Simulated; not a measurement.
# CdN2Be2, PBE: a self-consistent calculation at fixed positions

Program: an electronic-structure code (development build), plane waves with its own PAW datasets. The cell is a known structure type with other elements put in, at an estimated volume. It was generated, and needn't be a real material.

## Input

Lengths are in Å, energies in eV and positions fractional. Keys for the starting density, mixing and convergence are left out.

```yaml
crystal:
  lattice:
    - [3.507642, 3.555147, 0.0]
    - [3.507642, -3.555147, 0.0]
    - [0.0, 0.0, -3.39637]
  atoms:
    - { symbol: Cd, position: [0.0, 0.0, 0.0] }
    - { symbol: "N", position: [0.25, 0.75, 0.0] }
    - { symbol: "N", position: [0.75, 0.25, 0.0] }
    - { symbol: Be, position: [0.226, 0.226, 0.5] }
    - { symbol: Be, position: [0.774, 0.774, 0.5] }
kpoints:
  mp_grid: { grid: [4, 4, 5], shift: [0.5, 0.5, 0.0] }
magnetization:
  spin_polarized: false
scf:
  occupations: { method: fermi_dirac, width: 0.026 }
  lower_state_search: "off"
hamiltonian:
  pseudopotentials: { kind: paw }
  xc: pbe
basis:
  ecutwfc: 420
```

## Result

- Free energy: -9193.7680 eV per cell, -1838.7536 eV per atom (its zero depends on the PAW datasets)
- Energy extrapolated to zero smearing: -9193.7644 eV per cell
- Valence electrons: 34
- k-points at the start of the run: 18
- Spin: not polarised

Electrons near each atom are the smooth valence density's integral over a sphere (radii in Å: Cd 1.40, N 1.02, Be 1.31). The spheres may overlap, only waves up to 11 Å⁻¹ are summed, and the values aren't ionic charges.

| Atom | Electrons |
|---|---|
| Cd 1 | 20.18 |
| N 2 | 4.62 |
| N 3 | 4.62 |
| Be 4 | 1.24 |
| Be 5 | 1.24 |

Long-wave Fourier components of the smooth valence density, as its integral over the cell times exp(-iG·r), in electrons:

| h k l | d, Å | Re | Im |
|---|---|---|---|
| 0 1 0 | 4.994 | 17.3 | 0.00 |
| 1 0 0 | 4.994 | 17.3 | 0.00 |
| 1 -1 0 | 3.555 | 8.33 | 0.00 |
| 1 1 0 | 3.508 | 21.2 | 0.00 |
| 0 0 1 | 3.396 | 20.8 | 0.00 |
| 0 1 1 | 2.808 | 12.5 | 0.00 |
| 0 1 -1 | 2.808 | 12.5 | 0.00 |
| 1 0 1 | 2.808 | 12.5 | 0.00 |
| 1 0 -1 | 2.808 | 12.5 | 0.00 |
| 0 2 0 | 2.497 | 5.87 | 0.00 |
| 2 0 0 | 2.497 | 5.87 | 0.00 |
| 1 -1 1 | 2.456 | 5.80 | 0.00 |
| 1 -1 -1 | 2.456 | 5.80 | 0.00 |
| 1 1 1 | 2.440 | 16.7 | 0.00 |

This state isn't known to be the ground state.
